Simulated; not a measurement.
# HgO2Na2, a composed functional: a self-consistent calculation at fixed positions

Program: an electronic-structure code (development build), plane waves with its own PAW datasets. The cell is a known structure type with other elements put in, at an estimated volume. It was generated, and needn't be a real material.

## Input

Lengths are in Å, energies in eV and positions fractional. Keys for the starting density, mixing and convergence are left out.

```yaml
crystal:
  lattice:
    - [0.0, 3.52035, 0.0]
    - [3.52035, 0.0, 0.0]
    - [1.760175, 1.760175, -6.274664]
  atoms:
    - { symbol: Hg, position: [0.0, 0.0, 0.0] }
    - { symbol: O, position: [0.1399, 0.1399, 0.7202] }
    - { symbol: O, position: [0.8601, 0.8601, 0.2798] }
    - { symbol: Na, position: [0.3302, 0.3302, 0.3396] }
    - { symbol: Na, position: [0.6698, 0.6698, 0.6604] }
kpoints:
  mp_grid: { grid: [3, 3, 2], shift: [0, 0, 0] }
magnetization:
  spin_polarized: false
scf:
  occupations: { method: fermi_dirac }
hamiltonian:
  pseudopotentials: { kind: paw }
  xc: { exchange: pbesol, correlation: pbesol, exx: { coeff: 0.062 } }
basis:
  ecutwfc: 420
```

## Result

The hybrid ran on the mesh above. Its free energy and density were then corrected to a 5×5×3 mesh, by adding the change that a PBEsol run showed between the two meshes.

- Free energy: -17753.0613 eV per cell, -3550.6123 eV per atom (its zero depends on the PAW datasets)
- Valence electrons: 50
- k-points at the start of the run: 8
- Spin: not polarised

Electrons near each atom are the smooth valence density's integral over a sphere (radii in Å: Hg 1.40, O 0.95, Na 1.40). The spheres may overlap, only waves up to 11 Å⁻¹ are summed, and the values aren't ionic charges.

| Atom | Electrons |
|---|---|
| Hg 1 | 19.76 |
| O 2 | 5.81 |
| O 3 | 5.81 |
| Na 4 | 8.33 |
| Na 5 | 8.33 |

Long-wave Fourier components of the smooth valence density, as its integral over the cell times exp(-iG·r), in electrons:

| h k l | d, Å | Re | Im |
|---|---|---|---|
| 0 0 1 | 6.275 | 6.71 | 0.00 |
| 0 1 0 | 3.389 | 13.1 | 0.00 |
| 0 1 1 | 3.389 | 13.1 | 0.00 |
| 1 0 0 | 3.389 | 13.1 | 0.00 |
| 1 0 1 | 3.389 | 13.1 | 0.00 |
| 0 0 2 | 3.137 | -1.73 | 0.00 |
| 0 1 2 | 2.693 | 16.6 | 0.00 |
| 0 1 -1 | 2.693 | 16.6 | 0.00 |
| 1 0 2 | 2.693 | 16.6 | 0.00 |
| 1 0 -1 | 2.693 | 16.6 | 0.00 |
| 1 1 1 | 2.489 | 30.3 | 0.00 |
| 1 -1 0 | 2.489 | 30.3 | 0.00 |
| 1 1 0 | 2.314 | 1.82 | 0.00 |
| 1 1 2 | 2.314 | 1.82 | 0.00 |

This state isn't known to be the ground state.
